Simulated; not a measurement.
# GeCaO4Li2, a composed functional: a self-consistent calculation at fixed positions

Program: an electronic-structure code (development build), plane waves with its own PAW datasets. The cell is a known structure type with other elements put in, then strained and with its atoms displaced. It was generated, and needn't be a real material.

## Input

Lengths are in Å, energies in eV and positions fractional. Keys for the starting density, mixing and convergence are left out.

```yaml
crystal:
  lattice:
    - [-2.61621, 2.61239, 3.366739]
    - [2.609185, -2.605792, 3.356138]
    - [2.619726, 2.609307, -3.361604]
  atoms:
    - { symbol: Ge, position: [0.984393, 0.994116, 0.995184] }
    - { symbol: Ca, position: [0.531967, 0.485104, 0.984103] }
    - { symbol: O, position: [0.353725, 0.362113, 0.395174] }
    - { symbol: O, position: [0.639939, 0.997493, 0.980944] }
    - { symbol: O, position: [0.927207, 0.963803, 0.642013] }
    - { symbol: O, position: [0.073259, 0.713474, 0.025417] }
    - { symbol: Li, position: [0.735295, 0.281542, 0.474798] }
    - { symbol: Li, position: [0.250606, 0.764547, 0.485449] }
kpoints:
  mp_grid: { grid: [4, 5, 5], shift: [0.5, 0.0, 0.0] }
magnetization:
  spin_polarized: false
scf:
  occupations: { method: fermi_dirac }
  lower_state_search: "off"
hamiltonian:
  pseudopotentials: { kind: paw }
  xc: { exchange: { slater: 0.58, rpw86: 0.42 }, correlation: lda }
basis:
  ecutwfc: 420
```

## Result

- Free energy: -8765.1335 eV per cell, -1095.6417 eV per atom (its zero depends on the PAW datasets)
- Energy extrapolated to zero smearing: -8765.1335 eV per cell
- Valence electrons: 54
- k-points at the start of the run: 50
- Spin: not polarised

Electrons near each atom are the smooth valence density's integral over a sphere (radii in Å: Ge 1.40, Ca 1.40, O 0.95, Li 1.40). The spheres may overlap, only waves up to 11 Å⁻¹ are summed, and the values aren't ionic charges.

| Atom | Electrons |
|---|---|
| Ge 1 | 16.52 |
| Ca 2 | 8.41 |
| O 3 | 5.71 |
| O 4 | 5.82 |
| O 5 | 5.89 |
| O 6 | 5.94 |
| Li 7 | 3.39 |
| Li 8 | 3.47 |

Long-wave Fourier components of the smooth valence density, as the integral over the cell of the density times exp(-iG·r), in electrons:

| h k l | d, Å | Re | Im |
|---|---|---|---|
| 1 0 -1 | 4.132 | 10.6 | 1.85 |
| 1 0 0 | 4.128 | 6.74 | 2.28 |
| 0 1 0 | 4.123 | 9.67 | 2.23 |
| 0 1 -1 | 4.120 | 10.5 | 0.72 |
| 0 0 1 | 3.697 | 15.7 | 1.08 |
| 1 -1 0 | 3.692 | 16.3 | -0.52 |
| 1 1 -1 | 3.361 | 7.59 | 0.30 |
| 1 -1 -1 | 2.614 | 7.37 | -2.91 |
| 1 -1 1 | 2.611 | 4.44 | 0.89 |
| 2 0 -1 | 2.489 | 17.2 | -15.1 |
| 1 1 -2 | 2.487 | 14.5 | 9.84 |
| 1 1 0 | 2.487 | 17.2 | 13.6 |
| 0 2 -1 | 2.482 | 14.3 | -10.6 |
| 1 0 -2 | 2.210 | 0.72 | 8.63 |

This state isn't known to be the ground state.
